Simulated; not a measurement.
# HgCl6Cs2, r2SCAN: a self-consistent calculation at fixed positions

Program: an electronic-structure code (development build), plane waves with its own PAW datasets. The cell is a crystal's, with a point defect. It was generated, and needn't be a real material.

## Input

Lengths are in Å, energies in eV and positions fractional. Keys for the starting density, mixing and convergence are left out.

```yaml
crystal:
  lattice:
    - [0.049352, 7.583492, 0.08166]
    - [7.414867, 0.049352, 0.064968]
    - [3.684581, 3.756683, -5.257247]
  atoms:
    - { symbol: Hg, position: [0.52627, 0.503825, 0.990839] }
    - { symbol: Cl, position: [0.296766, 0.299038, 0.417171] }
    - { symbol: Cl, position: [0.737189, 0.722736, 0.550485] }
    - { symbol: Cs, position: [0.749288, 0.250809, 0.511831] }
    - { symbol: Cs, position: [0.269343, 0.761875, 0.497635] }
    - { symbol: Cl, position: [0.237199, 0.191098, 0.983997] }
    - { symbol: Cl, position: [0.220274, 0.788468, 0.977632] }
    - { symbol: Cl, position: [0.789609, 0.815633, 0.964549] }
    - { symbol: Cl, position: [0.753395, 0.207541, 0.041228] }
kpoints:
  mp_grid: { grid: [3, 3, 4], shift: [0.5, 0.5, 0.5] }
magnetization:
  spin_polarized: false
scf:
  occupations: { method: fermi_dirac, width: 0.1284 }
  lower_state_search: "off"
hamiltonian:
  pseudopotentials: { kind: paw }
  xc: r2scan
basis:
  ecutwfc: 500
```

## Result

- Free energy: -31711.2861 eV per cell, -3523.4762 eV per atom (its zero depends on the PAW datasets)
- Energy extrapolated to zero smearing: -31711.0706 eV per cell
- Valence electrons: 80
- k-points at the start of the run: 18
- Spin: not polarised

Electrons near each atom are the smooth valence density's integral over a sphere (radii in Å: Hg 1.40, Cl 1.28, Cs 1.40). The spheres may overlap, only waves up to 11 Å⁻¹ are summed, and the values aren't ionic charges.

| Atom | Electrons |
|---|---|
| Hg 1 | 18.56 |
| Cl 2 | 6.24 |
| Cl 3 | 6.20 |
| Cs 4 | 6.67 |
| Cs 5 | 6.67 |
| Cl 6 | 6.03 |
| Cl 7 | 6.02 |
| Cl 8 | 6.06 |
| Cl 9 | 6.08 |

Long-wave Fourier components of the smooth valence density, as its integral over the cell times exp(-iG·r), in electrons:

| h k l | d, Å | Re | Im |
|---|---|---|---|
| 1 0 0 | 6.243 | -17.2 | 3.15 |
| 0 1 0 | 6.136 | -12.2 | 0.53 |
| 1 0 1 | 6.115 | -15.0 | 2.07 |
| 0 1 1 | 6.037 | -14.9 | -0.16 |
| 1 1 1 | 5.335 | 17.3 | -1.64 |
| 0 0 1 | 5.329 | 16.7 | 1.44 |
| 1 -1 0 | 5.267 | 16.2 | -3.99 |
| 1 1 0 | 3.824 | 16.1 | -0.46 |
| 2 0 1 | 3.791 | 14.5 | -7.01 |
| 1 -1 -1 | 3.751 | 14.2 | -4.72 |
| 1 -1 1 | 3.741 | 15.9 | -1.33 |
| 1 1 2 | 3.719 | 15.2 | -4.60 |
| 0 2 1 | 3.707 | 16.3 | -1.63 |
| 2 1 1 | 3.259 | -17.0 | 4.23 |

This state isn't known to be the ground state.
